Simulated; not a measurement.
# B8N9, r2SCAN: a self-consistent calculation at fixed positions

Program: an electronic-structure code (development build), plane waves with its own PAW datasets. The cell is a slab in vacuum. It was generated, and needn't be a real material.

## Input

Lengths are in Å, energies in eV and positions fractional. Keys for the starting density, mixing and convergence are left out.

```yaml
crystal:
  lattice:
    - [7.52638977, 0.0, 0.0]
    - [-3.76319489, 6.51804474, 0.0]
    - [0.0, 0.0, 12.0]
  atoms:
    - { symbol: B, position: [0.0, 0.333333333, 0.5] }
    - { symbol: B, position: [0.0, 0.666666667, 0.5] }
    - { symbol: B, position: [0.333333333, 0.0, 0.5] }
    - { symbol: B, position: [0.333333333, 0.333333333, 0.5] }
    - { symbol: B, position: [0.333333333, 0.666666667, 0.5] }
    - { symbol: B, position: [0.666666667, 0.0, 0.5] }
    - { symbol: B, position: [0.666666667, 0.333333333, 0.5] }
    - { symbol: B, position: [0.666666667, 0.666666667, 0.5] }
    - { symbol: "N", position: [0.111111111, 0.222222222, 0.5], spin: 0.3333 }
    - { symbol: "N", position: [0.111111111, 0.555555556, 0.5] }
    - { symbol: "N", position: [0.111111111, 0.888888889, 0.5], spin: 0.3333 }
    - { symbol: "N", position: [0.444444444, 0.222222222, 0.5] }
    - { symbol: "N", position: [0.444444444, 0.555555556, 0.5] }
    - { symbol: "N", position: [0.444444444, 0.888888889, 0.5] }
    - { symbol: "N", position: [0.777777778, 0.222222222, 0.5] }
    - { symbol: "N", position: [0.777777778, 0.555555556, 0.5] }
    - { symbol: "N", position: [0.777777778, 0.888888889, 0.5], spin: 0.3333 }
kpoints:
  mp_grid: { grid: [3, 3, 1], shift: [0.0, 0.0, 0.0] }
magnetization:
  spin_polarized: true
scf:
  occupations: { method: fermi_dirac }
hamiltonian:
  pseudopotentials: { kind: paw }
  xc: r2scan
basis:
  ecutwfc: 500
total_charge: -2
```

## Result

- Free energy: -4731.6396 eV per cell, -278.3317 eV per atom (its zero depends on the PAW datasets)
- Energy extrapolated to zero smearing: -4731.5945 eV per cell
- Valence electrons: 71
- k-points at the start of the run: 3
- Spin: collinear
- Total spin moment of the cell: about 2.2 μB

Electrons near each atom are the smooth valence density's integral over a sphere (radii in Å: B 1.15, N 1.02). The spheres may overlap, only waves up to 11 Å⁻¹ are summed, and the values aren't ionic charges. The spin moments are the program's own, from other spheres that don't overlap.

| Atom | Electrons | Spin moment, μB |
|---|---|---|
| B 1 | 4.49 | 0.00 |
| B 2 | 4.49 | 0.00 |
| B 3 | 4.49 | 0.00 |
| B 4 | 4.49 | 0.00 |
| B 5 | 4.49 | 0.00 |
| B 6 | 4.49 | 0.00 |
| B 7 | 4.51 | 0.00 |
| B 8 | 4.49 | 0.00 |
| N 9 | 5.14 | 0.32 |
| N 10 | 5.55 | 0.03 |
| N 11 | 5.14 | 0.32 |
| N 12 | 5.56 | 0.00 |
| N 13 | 5.55 | 0.03 |
| N 14 | 5.55 | 0.03 |
| N 15 | 5.56 | 0.00 |
| N 16 | 5.56 | 0.00 |
| N 17 | 5.14 | 0.32 |

Long-wave Fourier components of the smooth valence density, as its integral over the cell times exp(-iG·r), in electrons:

| h k l | d, Å | Re | Im |
|---|---|---|---|
| 0 0 1 | 12.000 | -67.2 | 0.00 |
| 0 1 0 | 6.518 | -2.21 | 0.01 |
| 1 0 0 | 6.518 | -2.21 | -0.01 |
| 1 -1 0 | 6.518 | -2.21 | 0.01 |
| 0 0 2 | 6.000 | 60.8 | 0.00 |
| 0 1 1 | 5.728 | 2.12 | -0.01 |
| 0 1 -1 | 5.728 | 2.12 | -0.01 |
| 1 0 1 | 5.728 | 2.12 | 0.01 |
| 1 0 -1 | 5.728 | 2.12 | 0.01 |
| 1 -1 1 | 5.728 | 2.12 | -0.01 |
| 1 -1 -1 | 5.728 | 2.12 | -0.01 |
| 0 1 2 | 4.414 | -1.94 | -0.01 |
| 0 1 -2 | 4.414 | -1.94 | -0.01 |
| 1 0 2 | 4.414 | -1.94 | 0.01 |

This state isn't known to be the ground state.
